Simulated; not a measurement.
# S6Zr10, a composed functional: a self-consistent calculation at fixed positions

Program: an electronic-structure code (development build), plane waves with its own PAW datasets. The cell is a known structure type with other elements put in, at an estimated volume. It was generated, and needn't be a real material.

## Input

Lengths are in Å, energies in eV and positions fractional. Keys for the starting density, mixing and convergence are left out.

```yaml
crystal:
  lattice:
    - [8.013674, 0.0, 0.0]
    - [-4.006837, 6.940047, 0.0]
    - [0.0, 0.0, 5.488831]
  atoms:
    - { symbol: S, position: [0.615, 0.0, 0.25] }
    - { symbol: S, position: [0.615, 0.615, 0.75] }
    - { symbol: S, position: [0.0, 0.615, 0.25] }
    - { symbol: S, position: [0.385, 0.0, 0.75] }
    - { symbol: S, position: [0.385, 0.385, 0.25] }
    - { symbol: S, position: [0.0, 0.385, 0.75] }
    - { symbol: Zr, position: [0.3333, 0.6667, 0.0] }
    - { symbol: Zr, position: [0.6666, 0.3333, 0.5] }
    - { symbol: Zr, position: [0.6667, 0.3333, 0.0] }
    - { symbol: Zr, position: [0.3334, 0.6667, 0.5] }
    - { symbol: Zr, position: [0.24, 0.0, 0.25] }
    - { symbol: Zr, position: [0.24, 0.24, 0.75] }
    - { symbol: Zr, position: [0.0, 0.24, 0.25] }
    - { symbol: Zr, position: [0.76, 0.0, 0.75] }
    - { symbol: Zr, position: [0.76, 0.76, 0.25] }
    - { symbol: Zr, position: [0.0, 0.76, 0.75] }
kpoints:
  mp_grid: { grid: [3, 3, 4], shift: [0.0, 0.0, 0.0] }
magnetization:
  spin_polarized: false
scf:
  occupations: { method: fermi_dirac }
  lower_state_search: "off"
hamiltonian:
  pseudopotentials: { kind: paw }
  xc:
    exchange: { pbe: { weight: 1.0, kappa: 1.069, mu: 0.1183 } }
    correlation: { pbe: { weight: 1.0, beta: 0.0431 } }
basis:
  ecutwfc: 420
```

## Result

- Free energy: -46599.3893 eV per cell, -2912.4618 eV per atom (its zero depends on the PAW datasets)
- Energy extrapolated to zero smearing: -46599.1497 eV per cell
- Valence electrons: 156
- k-points at the start of the run: 14
- Spin: not polarised

Electrons near each atom are the smooth valence density's integral over a sphere (radii in Å: S 1.32, Zr 1.40). The spheres may overlap, only waves up to 11 Å⁻¹ are summed, and the values aren't ionic charges.

| Atom | Electrons |
|---|---|
| S 1 | 5.42 |
| S 2 | 5.42 |
| S 3 | 5.42 |
| S 4 | 5.42 |
| S 5 | 5.42 |
| S 6 | 5.42 |
| Zr 7 | 10.26 |
| Zr 8 | 10.26 |
| Zr 9 | 10.26 |
| Zr 10 | 10.26 |
| Zr 11 | 10.02 |
| Zr 12 | 10.02 |
| Zr 13 | 10.02 |
| Zr 14 | 10.02 |
| Zr 15 | 10.02 |
| Zr 16 | 10.02 |

Long-wave Fourier components of the smooth valence density, as its integral over the cell times exp(-iG·r), in electrons:

| h k l | d, Å | Re | Im |
|---|---|---|---|
| 0 1 0 | 6.940 | -2.47 | 0.00 |
| 1 0 0 | 6.940 | -2.48 | 0.00 |
| 1 -1 0 | 6.940 | -2.48 | 0.00 |
| 1 1 0 | 4.007 | 7.87 | 0.00 |
| 1 -2 0 | 4.007 | 7.87 | 0.00 |
| 2 -1 0 | 4.007 | 7.87 | 0.00 |
| 0 2 0 | 3.470 | -19.4 | 0.00 |
| 2 0 0 | 3.470 | -19.4 | 0.00 |
| 2 -2 0 | 3.470 | -19.4 | 0.00 |
| 1 1 1 | 3.236 | -10.6 | 0.00 |
| 1 1 -1 | 3.236 | 10.6 | 0.00 |
| 1 -2 1 | 3.236 | -10.6 | 0.00 |
| 1 -2 -1 | 3.236 | 10.6 | 0.00 |
| 2 -1 1 | 3.236 | 10.6 | 0.00 |

This state isn't known to be the ground state.
